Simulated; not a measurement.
# CeS2Hg, a composed functional: a self-consistent calculation at fixed positions

Program: an electronic-structure code (development build), plane waves with its own PAW datasets. The cell is a known structure type with other elements put in, then strained and with its atoms displaced. It was generated, and needn't be a real material.

## Input

Lengths are in Å, energies in eV and positions fractional. Keys for the starting density, mixing and convergence are left out.

```yaml
crystal:
  lattice:
    - [1.966998, 3.46238, -0.058251]
    - [-2.058254, 3.515067, -0.002032]
    - [-0.070362, -2.388208, 7.381764]
  atoms:
    - { symbol: Ce, position: [0.470219, 0.505125, 0.491637] }
    - { symbol: S, position: [0.254919, 0.229641, 0.713653] }
    - { symbol: S, position: [0.739845, 0.781049, 0.283482] }
    - { symbol: Hg, position: [0.019782, 0.015434, 0.005787] }
kpoints:
  mp_grid: { grid: [5, 5, 3], shift: [0.5, 0.5, 0.0] }
magnetization:
  spin_polarized: false
scf:
  occupations: { method: methfessel_paxton, width: 0.0429 }
  lower_state_search: "off"
hamiltonian:
  pseudopotentials: { kind: paw }
  xc: { exchange: { slater: 0.79, rpbe: 0.21 }, correlation: lda }
basis:
  ecutwfc: 420
```

## Result

- Free energy: -21822.7789 eV per cell, -5455.6947 eV per atom (its zero depends on the PAW datasets)
- Energy extrapolated to zero smearing: -21822.7790 eV per cell
- Valence electrons: 44
- k-points at the start of the run: 38
- Spin: not polarised

Electrons near each atom are the smooth valence density's integral over a sphere (radii in Å: Ce 1.40, S 1.32, Hg 1.40). The spheres may overlap, only waves up to 11 Å⁻¹ are summed, and the values aren't ionic charges.

| Atom | Electrons |
|---|---|
| Ce 1 | 9.32 |
| S 2 | 5.26 |
| S 3 | 5.32 |
| Hg 4 | 18.49 |

Long-wave Fourier components of the smooth valence density, as its integral over the cell times exp(-iG·r), in electrons:

| h k l | d, Å | Re | Im |
|---|---|---|---|
| 0 0 1 | 7.359 | 6.15 | -1.19 |
| 0 0 2 | 3.679 | 14.3 | -0.52 |
| 0 1 0 | 3.490 | 9.38 | -1.20 |
| 1 1 -1 | 3.454 | 8.84 | -3.16 |
| 1 0 0 | 3.388 | 8.04 | -2.72 |
| 0 1 -1 | 3.343 | 12.7 | -1.02 |
| 1 0 -1 | 3.320 | 12.8 | -0.49 |
| 1 1 0 | 3.309 | 12.3 | -2.02 |
| 0 1 1 | 2.992 | 21.8 | -1.70 |
| 1 1 -2 | 2.972 | 21.7 | -1.79 |
| 1 0 1 | 2.881 | 20.9 | -0.81 |
| 1 0 -2 | 2.760 | 9.93 | -0.94 |
| 0 1 -2 | 2.734 | 9.07 | 0.18 |
| 1 1 1 | 2.713 | 8.92 | -3.73 |

This state isn't known to be the ground state.
